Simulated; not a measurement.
# In2Si2O7, PBE: a self-consistent calculation at fixed positions

Program: an electronic-structure code (development build), plane waves with its own PAW datasets. The cell is strained, with displaced atoms. It was generated, and needn't be a real material.

## Input

Lengths are in Å, energies in eV and positions fractional. Keys for the starting density, mixing and convergence are left out.

```yaml
crystal:
  lattice:
    - [3.468733, 4.389813, -0.055528]
    - [3.43326, -4.362495, 0.015633]
    - [1.125565, 0.042287, -4.704804]
  atoms:
    - { symbol: In, position: [0.302157, 0.683793, 0.999611] }
    - { symbol: In, position: [0.694578, 0.316088, 0.992512] }
    - { symbol: Si, position: [0.213879, 0.225894, 0.600672] }
    - { symbol: Si, position: [0.774313, 0.776475, 0.415701] }
    - { symbol: O, position: [0.005391, 0.001933, 0.50383] }
    - { symbol: O, position: [0.416743, 0.370481, 0.291937] }
    - { symbol: O, position: [0.597126, 0.592658, 0.722542] }
    - { symbol: O, position: [0.374132, 0.07358, 0.783677] }
    - { symbol: O, position: [0.92873, 0.602202, 0.239798] }
    - { symbol: O, position: [0.58581, 0.91333, 0.223863] }
    - { symbol: O, position: [0.075885, 0.397, 0.791586] }
kpoints:
  mp_grid: { grid: [4, 4, 4], shift: [0.0, 0.5, 0.5] }
magnetization:
  spin_polarized: false
scf:
  occupations: { method: fermi_dirac }
  lower_state_search: "off"
hamiltonian:
  pseudopotentials: { kind: paw }
  xc: pbe
basis:
  ecutwfc: 420
```

## Result

- Free energy: -16445.6351 eV per cell, -1495.0577 eV per atom (its zero depends on the PAW datasets)
- Energy extrapolated to zero smearing: -16445.6351 eV per cell
- Valence electrons: 76
- k-points at the start of the run: 32
- Spin: not polarised

Electrons near each atom are the smooth valence density's integral over a sphere (radii in Å: In 1.40, Si 1.40, O 0.95). The spheres may overlap, only waves up to 11 Å⁻¹ are summed, and the values aren't ionic charges.

| Atom | Electrons |
|---|---|
| In 1 | 11.42 |
| In 2 | 11.51 |
| Si 3 | 6.59 |
| Si 4 | 5.89 |
| O 5 | 5.87 |
| O 6 | 5.81 |
| O 7 | 5.82 |
| O 8 | 5.79 |
| O 9 | 5.78 |
| O 10 | 5.71 |
| O 11 | 5.82 |

Long-wave Fourier components of the smooth valence density, as its integral over the cell times exp(-iG·r), in electrons:

| h k l | d, Å | Re | Im |
|---|---|---|---|
| 1 0 0 | 5.332 | -8.60 | -1.11 |
| 0 1 0 | 5.311 | -9.62 | -0.70 |
| 0 0 1 | 4.698 | 12.2 | 0.64 |
| 1 -1 0 | 4.376 | -3.25 | -2.13 |
| 1 0 1 | 3.935 | -3.08 | 0.19 |
| 0 1 1 | 3.880 | -4.16 | -0.68 |
| 1 1 0 | 3.352 | 2.75 | -1.40 |
| 0 1 -1 | 3.243 | -15.3 | 0.35 |
| 1 -1 1 | 3.228 | -22.0 | 2.05 |
| 1 0 -1 | 3.221 | -14.2 | -1.30 |
| 1 -1 -1 | 3.176 | -20.3 | -0.23 |
| 1 1 1 | 3.100 | 20.5 | 0.96 |
| 2 -1 0 | 2.679 | 6.91 | 1.10 |
| 1 -2 0 | 2.671 | 10.7 | 1.64 |

This state isn't known to be the ground state.
